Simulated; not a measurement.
# NiTe2, a composed functional: a self-consistent calculation at fixed positions

Program: an electronic-structure code (development build), plane waves with its own PAW datasets. The cell is a known structure type with other elements put in, at an estimated volume. It was generated, and needn't be a real material.

## Input

Lengths are in Å, energies in eV and positions fractional. Keys for the starting density, mixing and convergence are left out.

```yaml
crystal:
  lattice:
    - [1.900816, 3.292306, 0.0]
    - [-1.900816, 3.292306, 0.0]
    - [-1.900816, 1.097432, 6.232359]
  atoms:
    - { symbol: Ni, position: [0.0, 0.0, 0.0], spin: 2.0 }
    - { symbol: Te, position: [0.25, 0.5, 0.75] }
    - { symbol: Te, position: [0.75, 0.5, 0.25] }
kpoints:
  mp_grid: { grid: [6, 6, 3], shift: [0, 0, 0] }
magnetization:
  spin_polarized: true
scf:
  occupations: { method: fermi_dirac, width: 0.1455 }
hamiltonian:
  pseudopotentials: { kind: paw }
  xc:
    exchange: hjs_pbesol
    correlation: pbesol
    exx: { coeff: 0.236, omega: 0.159 }
basis:
  ecutwfc: 420
```

## Result

- Free energy: -19664.1966 eV per cell, -6554.7322 eV per atom (its zero depends on the PAW datasets)
- Energy extrapolated to zero smearing: -19664.1512 eV per cell
- Valence electrons: 50
- k-points at the start of the run: 34
- Spin: collinear
- Total spin moment of the cell: about -0.5 μB

Electrons near each atom are the smooth valence density's integral over a sphere (radii in Å: Ni 1.38, Te 1.40). The spheres may overlap, only waves up to 11 Å⁻¹ are summed, and the values aren't ionic charges. The spin moments are the program's own, from other spheres that don't overlap.

| Atom | Electrons | Spin moment, μB |
|---|---|---|
| Ni 1 | 17.50 | -0.92 |
| Te 2 | 14.00 | 0.13 |
| Te 3 | 14.00 | 0.13 |

Long-wave Fourier components of the smooth valence density, as its integral over the cell times exp(-iG·r), in electrons:

| h k l | d, Å | Re | Im |
|---|---|---|---|
| 0 0 1 | 6.232 | 16.7 | 0.00 |
| 0 1 1 | 3.242 | 14.1 | 0.00 |
| 1 0 0 | 3.242 | 14.1 | 0.00 |
| 1 1 0 | 3.242 | 14.1 | 0.00 |
| 0 0 2 | 3.116 | -5.42 | 0.00 |
| 0 1 0 | 3.105 | -5.45 | 0.00 |
| 1 0 -1 | 3.105 | -5.45 | 0.00 |
| 1 1 1 | 3.105 | -5.45 | 0.00 |
| 0 1 2 | 2.692 | 29.7 | 0.00 |
| 1 0 1 | 2.692 | 29.7 | 0.00 |
| 1 1 -1 | 2.692 | 29.7 | 0.00 |
| 0 1 -1 | 2.471 | 12.2 | 0.00 |
| 1 0 -2 | 2.471 | 12.2 | 0.00 |
| 1 1 2 | 2.471 | 12.2 | 0.00 |

This state isn't known to be the ground state.
